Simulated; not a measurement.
# Mg2Cr4S8, a composed functional: a self-consistent calculation at fixed positions

Program: an electronic-structure code (development build), plane waves with its own PAW datasets. The cell is a known structure type with other elements put in, at an estimated volume. It was generated, and needn't be a real material.

## Input

Lengths are in Å, energies in eV and positions fractional. Keys for the starting density, mixing and convergence are left out.

```yaml
crystal:
  lattice:
    - [0.0, 5.06841524, 5.06841524]
    - [5.06841524, 0.0, 5.06841524]
    - [5.06841524, 5.06841524, 0.0]
  atoms:
    - { symbol: Mg, position: [0.125, 0.125, 0.125] }
    - { symbol: Mg, position: [0.875, 0.875, 0.875] }
    - { symbol: Cr, position: [0.5, 0.5, 0.5] }
    - { symbol: Cr, position: [0.0, 0.5, 0.5] }
    - { symbol: Cr, position: [0.5, 0.5, 0.0] }
    - { symbol: Cr, position: [0.5, 0.0, 0.5] }
    - { symbol: S, position: [0.26116, 0.26116, 0.26116] }
    - { symbol: S, position: [0.28348, 0.73884, 0.73884] }
    - { symbol: S, position: [0.26116, 0.26116, 0.71652] }
    - { symbol: S, position: [0.73884, 0.28348, 0.73884] }
    - { symbol: S, position: [0.71652, 0.26116, 0.26116] }
    - { symbol: S, position: [0.73884, 0.73884, 0.73884] }
    - { symbol: S, position: [0.26116, 0.71652, 0.26116] }
    - { symbol: S, position: [0.73884, 0.73884, 0.28348] }
kpoints:
  mp_grid: { grid: [3, 3, 3], shift: [0.0, 0.0, 0.0] }
magnetization:
  spin_polarized: false
scf:
  occupations: { method: cold, width: 0.2319 }
  lower_state_search: "off"
hamiltonian:
  pseudopotentials: { kind: paw }
  xc: { exchange: { pbe: 0.61, b88: 0.39 }, correlation: lda }
basis:
  ecutwfc: 420
```

## Result

- Free energy: -24865.8830 eV per cell, -1776.1345 eV per atom (its zero depends on the PAW datasets)
- Energy extrapolated to zero smearing: -24865.8065 eV per cell
- Valence electrons: 124
- k-points at the start of the run: 4
- Spin: not polarised

Electrons near each atom are the smooth valence density's integral over a sphere (radii in Å: Mg 1.40, Cr 1.40, S 1.32). The spheres may overlap, only waves up to 11 Å⁻¹ are summed, and the values aren't ionic charges.

| Atom | Electrons |
|---|---|
| Mg 1 | 9.22 |
| Mg 2 | 9.22 |
| Cr 3 | 13.36 |
| Cr 4 | 13.36 |
| Cr 5 | 13.36 |
| Cr 6 | 13.36 |
| S 7 | 5.49 |
| S 8 | 5.49 |
| S 9 | 5.49 |
| S 10 | 5.49 |
| S 11 | 5.49 |
| S 12 | 5.49 |
| S 13 | 5.49 |
| S 14 | 5.49 |

Long-wave Fourier components of the smooth valence density, as its integral over the cell times exp(-iG·r), in electrons:

| h k l | d, Å | Re | Im |
|---|---|---|---|
| 0 0 1 | 5.853 | -16.3 | 0.00 |
| 0 1 0 | 5.853 | -16.3 | 0.00 |
| 1 0 0 | 5.853 | -16.3 | 0.00 |
| 1 1 1 | 5.853 | 16.3 | 0.00 |
| 0 1 -1 | 3.584 | 15.7 | 0.00 |
| 1 0 -1 | 3.584 | 15.7 | 0.00 |
| 1 1 2 | 3.584 | -15.7 | 0.00 |
| 1 2 1 | 3.584 | -15.7 | 0.00 |
| 1 -1 0 | 3.584 | 15.7 | 0.00 |
| 2 1 1 | 3.584 | -15.7 | 0.00 |
| 0 1 2 | 3.056 | -28.4 | 0.00 |
| 0 2 1 | 3.056 | -28.4 | 0.00 |
| 1 0 2 | 3.056 | -28.4 | 0.00 |
| 1 1 -1 | 3.056 | 28.4 | 0.00 |

This state isn't known to be the ground state.
